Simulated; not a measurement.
# Re2O6Sr2, PBE +U: a self-consistent calculation at fixed positions

Program: an electronic-structure code (development build), plane waves with its own PAW datasets. The cell is a known structure type with other elements put in, then strained and with its atoms displaced. It was generated, and needn't be a real material.

## Input

Lengths are in Å, energies in eV and positions fractional. Keys for the starting density, mixing and convergence are left out.

```yaml
crystal:
  lattice:
    - [0.02234, 5.532222, -0.00884]
    - [5.520949, 0.02234, -0.012834]
    - [2.780853, 2.783624, -3.969045]
  atoms:
    - { symbol: Re, position: [0.497275, 0.50558, 0.998963], spin: 2.0 }
    - { symbol: O, position: [0.266882, 0.250781, 0.484617], spin: 0.0 }
    - { symbol: O, position: [0.746577, 0.749381, 0.505715], spin: 0.0 }
    - { symbol: O, position: [0.231485, 0.293219, 0.001336], spin: 0.0 }
    - { symbol: O, position: [0.298513, 0.780173, 0.997658], spin: 0.0 }
    - { symbol: O, position: [0.782969, 0.711864, 0.991778], spin: 0.0 }
    - { symbol: O, position: [0.699798, 0.222141, 0.009601], spin: 0.0 }
    - { symbol: Sr, position: [0.75295, 0.255563, 0.48916], spin: 0.0 }
    - { symbol: Sr, position: [0.244252, 0.746191, 0.505137], spin: 0.0 }
    - { symbol: Re, position: [0.008859, 0.005042, 0.993285], spin: -2.0 }
kpoints:
  mp_grid: { grid: [4, 4, 5], shift: [0.5, 0.5, 0.5] }
magnetization:
  spin_polarized: true
  magnetic_field: 244.3
scf:
  occupations: { method: methfessel_paxton, width: 0.1113 }
hamiltonian:
  pseudopotentials: { kind: paw }
  xc: pbe
  hubbard:
    projectors: all-electron-ortho-atomic
    sites:
      - { species: Re, l: d, u_eff: 3.52 }
      - { species: O, l: p, u_eff: 2.57 }
basis:
  ecutwfc: 420
```

## Result

- Free energy: -32222.1945 eV per cell, -3222.2194 eV per atom (its zero depends on the PAW datasets)
- Energy extrapolated to zero smearing: -32222.1945 eV per cell
- Valence electrons: 86
- k-points at the start of the run: 40
- Spin: collinear
- Total spin moment of the cell: about 0.0 μB

Electrons near each atom are the smooth valence density's integral over a sphere (radii in Å: Re 1.40, O 0.95, Sr 1.40). The spheres may overlap, only waves up to 11 Å⁻¹ are summed, and the values aren't ionic charges. The spin moments are the program's own, from other spheres that don't overlap.

| Atom | Electrons | Spin moment, μB |
|---|---|---|
| Re 1 | 14.92 | 1.15 |
| O 2 | 5.86 | -0.02 |
| O 3 | 5.84 | -0.01 |
| O 4 | 5.88 | 0.01 |
| O 5 | 5.90 | 0.02 |
| O 6 | 5.86 | 0.01 |
| O 7 | 5.85 | 0.00 |
| Sr 8 | 8.07 | 0.01 |
| Sr 9 | 8.08 | 0.00 |
| Re 10 | 13.89 | -1.35 |

Long-wave Fourier components of the smooth valence density, as its integral over the cell times exp(-iG·r), in electrons:

| h k l | d, Å | Re | Im |
|---|---|---|---|
| 1 0 1 | 4.541 | -1.21 | -0.36 |
| 0 1 1 | 4.538 | -2.44 | 0.32 |
| 1 0 0 | 4.528 | -1.90 | -0.83 |
| 0 1 0 | 4.519 | -1.21 | 0.07 |
| 0 0 1 | 3.958 | 18.5 | -0.05 |
| 1 1 1 | 3.924 | 17.4 | -0.78 |
| 1 -1 0 | 3.892 | 17.5 | -0.73 |
| 1 1 2 | 2.794 | 14.1 | -0.10 |
| 1 1 0 | 2.779 | 13.6 | 0.13 |
| 1 -1 -1 | 2.777 | 13.9 | -0.26 |
| 1 -1 1 | 2.774 | 14.0 | 0.98 |
| 2 0 1 | 2.766 | 16.3 | 0.28 |
| 0 2 1 | 2.760 | 16.2 | 0.06 |
| 0 1 2 | 2.385 | -0.12 | 0.44 |

This state isn't known to be the ground state.
